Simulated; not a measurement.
# Sn3Mn, revPBE: a self-consistent calculation at fixed positions

Program: an electronic-structure code (development build), plane waves with its own PAW datasets. The cell is a known structure type with other elements put in, at an estimated volume. It was generated, and needn't be a real material.

## Input

Lengths are in Å, energies in eV and positions fractional. Keys for the starting density, mixing and convergence are left out.

```yaml
crystal:
  lattice:
    - [4.473474, 0.0, 0.0]
    - [0.0, 4.473474, 0.0]
    - [0.0, 0.0, 4.473474]
  atoms:
    - { symbol: Sn, position: [0.0, 0.5, 0.5] }
    - { symbol: Sn, position: [0.5, 0.0, 0.5] }
    - { symbol: Sn, position: [0.5, 0.5, 0.0] }
    - { symbol: Mn, position: [0.0, 0.0, 0.0] }
kpoints:
  mp_grid: { grid: [4, 4, 4], shift: [0.5, 0.5, 0.5] }
magnetization:
  spin_polarized: false
scf:
  occupations: { method: cold, width: 0.1218 }
  lower_state_search: "off"
hamiltonian:
  pseudopotentials: { kind: paw }
  xc: revpbe
basis:
  ecutwfc: 420
```

## Result

- Free energy: -21990.1608 eV per cell, -5497.5402 eV per atom (its zero depends on the PAW datasets)
- Energy extrapolated to zero smearing: -21990.1667 eV per cell
- Valence electrons: 57
- k-points at the start of the run: 4
- Spin: not polarised

Electrons near each atom are the smooth valence density's integral over a sphere (radii in Å: Sn 1.40, Mn 1.40). The spheres may overlap, only waves up to 11 Å⁻¹ are summed, and the values aren't ionic charges.

| Atom | Electrons |
|---|---|
| Sn 1 | 12.22 |
| Sn 2 | 12.22 |
| Sn 3 | 12.22 |
| Mn 4 | 14.05 |

Long-wave Fourier components of the smooth valence density, as its integral over the cell times exp(-iG·r), in electrons:

| h k l | d, Å | Re | Im |
|---|---|---|---|
| 0 0 1 | 4.473 | 1.95 | 0.00 |
| 0 1 0 | 4.473 | 1.95 | 0.00 |
| 1 0 0 | 4.473 | 1.95 | 0.00 |
| 0 1 1 | 3.163 | 2.20 | 0.00 |
| 0 1 -1 | 3.163 | 2.20 | 0.00 |
| 1 0 1 | 3.163 | 2.20 | 0.00 |
| 1 0 -1 | 3.163 | 2.20 | 0.00 |
| 1 1 0 | 3.163 | 2.20 | 0.00 |
| 1 -1 0 | 3.163 | 2.20 | 0.00 |
| 1 1 1 | 2.583 | 30.5 | 0.00 |
| 1 1 -1 | 2.583 | 30.5 | 0.00 |
| 1 -1 1 | 2.583 | 30.5 | 0.00 |
| 1 -1 -1 | 2.583 | 30.5 | 0.00 |
| 0 0 2 | 2.237 | 26.4 | 0.00 |

This state isn't known to be the ground state.
